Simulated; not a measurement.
# Si4Hg4, PBE: a self-consistent calculation at fixed positions

Program: an electronic-structure code (development build), plane waves with its own PAW datasets. The cell is a known structure type with other elements put in, at an estimated volume. It was generated, and needn't be a real material.

## Input

Lengths are in Å, energies in eV and positions fractional. Keys for the starting density, mixing and convergence are left out.

```yaml
crystal:
  lattice:
    - [7.273752, 0.0, 0.0]
    - [0.0, 3.982667, 0.0]
    - [0.0, 0.0, 5.514706]
  atoms:
    - { symbol: Si, position: [0.04, 0.25, 0.63] }
    - { symbol: Si, position: [0.46, 0.75, 0.13] }
    - { symbol: Si, position: [0.54, 0.25, 0.87] }
    - { symbol: Si, position: [0.96, 0.75, 0.37] }
    - { symbol: Hg, position: [0.178, 0.25, 0.124] }
    - { symbol: Hg, position: [0.322, 0.75, 0.624] }
    - { symbol: Hg, position: [0.678, 0.25, 0.376] }
    - { symbol: Hg, position: [0.822, 0.75, 0.876] }
kpoints:
  mp_grid: { grid: [3, 5, 3], shift: [0.0, 0.5, 0.0] }
magnetization:
  spin_polarized: false
scf:
  occupations: { method: fermi_dirac }
  lower_state_search: "off"
hamiltonian:
  pseudopotentials: { kind: paw }
  xc: pbe
basis:
  ecutwfc: 420
```

## Result

- Free energy: -57793.1111 eV per cell, -7224.1389 eV per atom (its zero depends on the PAW datasets)
- Energy extrapolated to zero smearing: -57793.0596 eV per cell
- Valence electrons: 96
- k-points at the start of the run: 12
- Spin: not polarised

Electrons near each atom are the smooth valence density's integral over a sphere (radii in Å: Si 1.40, Hg 1.40). The spheres may overlap, only waves up to 11 Å⁻¹ are summed, and the values aren't ionic charges.

| Atom | Electrons |
|---|---|
| Si 1 | 3.18 |
| Si 2 | 3.18 |
| Si 3 | 3.18 |
| Si 4 | 3.18 |
| Hg 5 | 18.62 |
| Hg 6 | 18.62 |
| Hg 7 | 18.62 |
| Hg 8 | 18.62 |

Long-wave Fourier components of the smooth valence density, as its integral over the cell times exp(-iG·r), in electrons:

| h k l | d, Å | Re | Im |
|---|---|---|---|
| 1 0 1 | 4.394 | 13.9 | 0.00 |
| 1 0 -1 | 4.394 | 13.9 | 0.00 |
| 2 0 0 | 3.637 | -29.7 | 0.00 |
| 0 1 1 | 3.229 | -33.5 | 0.00 |
| 0 1 -1 | 3.229 | 33.5 | 0.00 |
| 2 0 1 | 3.036 | -26.4 | 0.00 |
| 2 0 -1 | 3.036 | 26.4 | 0.00 |
| 1 1 1 | 2.951 | -30.9 | 0.00 |
| 1 1 -1 | 2.951 | -30.9 | 0.00 |
| 1 -1 1 | 2.951 | 30.9 | 0.00 |
| 1 -1 -1 | 2.951 | 30.9 | 0.00 |
| 0 0 2 | 2.757 | 0.46 | 0.00 |
| 2 1 0 | 2.686 | -36.8 | 0.00 |
| 2 -1 0 | 2.686 | 36.8 | 0.00 |

This state isn't known to be the ground state.
